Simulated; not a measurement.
# Sn2Zn2Na4, PBE: a self-consistent calculation at fixed positions

Program: an electronic-structure code (development build), plane waves with its own PAW datasets. The cell is a known structure type with other elements put in, then strained and with its atoms displaced. It was generated, and needn't be a real material.

## Input

Lengths are in Å, energies in eV and positions fractional. Keys for the starting density, mixing and convergence are left out.

```yaml
crystal:
  lattice:
    - [4.858966, 3.913119, -0.014118]
    - [4.870864, -3.92786, -0.012298]
    - [0.015806, 0.001349, -5.79998]
  atoms:
    - { symbol: Sn, position: [0.775536, 0.251819, 0.737828] }
    - { symbol: Sn, position: [0.205437, 0.795999, 0.21747] }
    - { symbol: Zn, position: [0.480356, 0.499255, 0.97979] }
    - { symbol: Zn, position: [0.468783, 0.521232, 0.493269] }
    - { symbol: Na, position: [0.30766, 0.051861, 0.779487] }
    - { symbol: Na, position: [0.745, 0.002254, 0.248556] }
    - { symbol: Na, position: [0.039239, 0.289917, 0.211877] }
    - { symbol: Na, position: [0.981479, 0.656705, 0.722642] }
kpoints:
  mp_grid: { grid: [3, 3, 3], shift: [0.5, 0.0, 0.0] }
magnetization:
  spin_polarized: false
scf:
  occupations: { method: fermi_dirac }
  lower_state_search: "off"
hamiltonian:
  pseudopotentials: { kind: paw }
  xc: pbe
basis:
  ecutwfc: 420
```

## Result

- Free energy: -24633.0313 eV per cell, -3079.1289 eV per atom (its zero depends on the PAW datasets)
- Energy extrapolated to zero smearing: -24633.0069 eV per cell
- Valence electrons: 88
- k-points at the start of the run: 14
- Spin: not polarised

Electrons near each atom are the smooth valence density's integral over a sphere (radii in Å: Sn 1.40, Zn 1.40, Na 1.40). The spheres may overlap, only waves up to 11 Å⁻¹ are summed, and the values aren't ionic charges.

| Atom | Electrons |
|---|---|
| Sn 1 | 12.32 |
| Sn 2 | 12.33 |
| Zn 3 | 11.15 |
| Zn 4 | 11.09 |
| Na 5 | 8.23 |
| Na 6 | 8.27 |
| Na 7 | 8.27 |
| Na 8 | 8.25 |

Long-wave Fourier components of the smooth valence density, as its integral over the cell times exp(-iG·r), in electrons:

| h k l | d, Å | Re | Im |
|---|---|---|---|
| 0 1 0 | 6.114 | -8.96 | -2.90 |
| 1 0 0 | 6.096 | -3.29 | -3.63 |
| 0 0 1 | 5.800 | 3.53 | 1.08 |
| 1 1 0 | 4.865 | 28.9 | 0.82 |
| 0 1 1 | 4.214 | 11.6 | -8.39 |
| 1 0 1 | 4.210 | -7.97 | -7.99 |
| 0 1 -1 | 4.202 | -7.12 | 4.91 |
| 1 0 -1 | 4.194 | 8.67 | 0.18 |
| 1 -1 0 | 3.921 | -3.81 | 1.07 |
| 1 1 1 | 3.737 | 2.79 | -7.48 |
| 1 1 -1 | 3.717 | -2.29 | 2.08 |
| 1 -1 1 | 3.249 | 20.3 | -5.03 |
| 1 -1 -1 | 3.247 | -20.3 | 2.24 |
| 0 2 0 | 3.057 | 5.12 | -4.69 |

This state isn't known to be the ground state.
